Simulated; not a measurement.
# Pd8Sc16, r2SCAN: a self-consistent calculation at fixed positions

Program: an electronic-structure code (development build), plane waves with its own PAW datasets. The cell is a slab in vacuum. It was generated, and needn't be a real material.

## Input

Lengths are in Å, energies in eV and positions fractional. Keys for the starting density, mixing and convergence are left out.

```yaml
crystal:
  lattice:
    - [5.122373, 0.0, 0.0]
    - [-2.349465, 4.30668, 0.0]
    - [0.0, 0.0, 26.035486]
  atoms:
    - { symbol: Pd, position: [0.991625, 0.426574, 0.062816] }
    - { symbol: Pd, position: [0.000334, 0.940049, 0.228918] }
    - { symbol: Pd, position: [0.011413, 0.40119, 0.404252] }
    - { symbol: Pd, position: [0.002156, 0.900453, 0.576667] }
    - { symbol: Pd, position: [0.978489, 0.89502, 0.057046] }
    - { symbol: Pd, position: [0.97638, 0.393997, 0.234511] }
    - { symbol: Pd, position: [0.968532, 0.919044, 0.401026] }
    - { symbol: Pd, position: [0.979317, 0.43844, 0.572957] }
    - { symbol: Sc, position: [0.809136, 0.081528, 0.145485] }
    - { symbol: Sc, position: [0.818696, 0.580351, 0.315433] }
    - { symbol: Sc, position: [0.788486, 0.073604, 0.49076] }
    - { symbol: Sc, position: [0.83095, 0.601902, 0.665935] }
    - { symbol: Sc, position: [0.440278, 0.40359, 0.085751] }
    - { symbol: Sc, position: [0.513565, 0.923337, 0.26547] }
    - { symbol: Sc, position: [0.519343, 0.449311, 0.433537] }
    - { symbol: Sc, position: [0.485135, 0.935128, 0.605827] }
    - { symbol: Sc, position: [0.216568, 0.824098, 0.145543] }
    - { symbol: Sc, position: [0.168576, 0.257042, 0.317209] }
    - { symbol: Sc, position: [0.191062, 0.766884, 0.480592] }
    - { symbol: Sc, position: [0.19149, 0.249648, 0.660257] }
    - { symbol: Sc, position: [0.505583, 0.906227, 0.029637] }
    - { symbol: Sc, position: [0.494897, 0.394387, 0.200007] }
    - { symbol: Sc, position: [0.522275, 0.939757, 0.375361] }
    - { symbol: Sc, position: [0.510209, 0.426932, 0.546129] }
kpoints:
  mp_grid: { grid: [4, 4, 1], shift: [0.5, 0.0, 0.0] }
magnetization:
  spin_polarized: false
scf:
  occupations: { method: fermi_dirac }
  lower_state_search: "off"
hamiltonian:
  pseudopotentials: { kind: paw }
  xc: r2scan
basis:
  ecutwfc: 500
```

## Result

- Free energy: -90134.1069 eV per cell, -3755.5878 eV per atom (its zero depends on the PAW datasets)
- Energy extrapolated to zero smearing: -90133.6595 eV per cell
- Valence electrons: 320
- k-points at the start of the run: 8
- Spin: not polarised

Electrons near each atom are the smooth valence density's integral over a sphere (radii in Å: Pd 1.40, Sc 1.40). The spheres may overlap, only waves up to 11 Å⁻¹ are summed, and the values aren't ionic charges.

| Atom | Electrons |
|---|---|
| Pd 1 | 17.79 |
| Pd 2 | 17.97 |
| Pd 3 | 18.01 |
| Pd 4 | 18.00 |
| Pd 5 | 17.76 |
| Pd 6 | 17.95 |
| Pd 7 | 18.03 |
| Pd 8 | 17.97 |
| Sc 9 | 9.86 |
| Sc 10 | 9.84 |
| Sc 11 | 9.84 |
| Sc 12 | 9.60 |
| Sc 13 | 9.90 |
| Sc 14 | 9.85 |
| Sc 15 | 9.91 |
| Sc 16 | 9.78 |
| Sc 17 | 9.84 |
| Sc 18 | 9.89 |
| Sc 19 | 9.86 |
| Sc 20 | 9.63 |
| Sc 21 | 9.66 |
| Sc 22 | 9.85 |
| Sc 23 | 9.96 |
| Sc 24 | 9.87 |

Long-wave Fourier components of the smooth valence density, as its integral over the cell times exp(-iG·r), in electrons:

| h k l | d, Å | Re | Im |
|---|---|---|---|
| 0 0 1 | 26.035 | -66.7 | -105 |
| 0 0 2 | 13.018 | 30.0 | -62.2 |
| 0 0 3 | 8.678 | 12.1 | -3.21 |
| 0 0 4 | 6.509 | -17.2 | -28.3 |
| 0 0 5 | 5.207 | 39.2 | -46.5 |
| 1 0 0 | 4.497 | 75.2 | 7.80 |
| 1 0 1 | 4.431 | -12.5 | -29.4 |
| 1 0 -1 | 4.431 | -20.0 | 20.3 |
| 0 0 6 | 4.339 | -60.8 | -47.1 |
| 1 -1 0 | 4.307 | 0.55 | -0.07 |
| 0 1 0 | 4.307 | 5.72 | -0.61 |
| 1 0 2 | 4.250 | 1.19 | -14.6 |
| 1 0 -2 | 4.250 | 8.31 | 16.3 |
| 1 -1 1 | 4.249 | 8.30 | 5.30 |

This state isn't known to be the ground state.
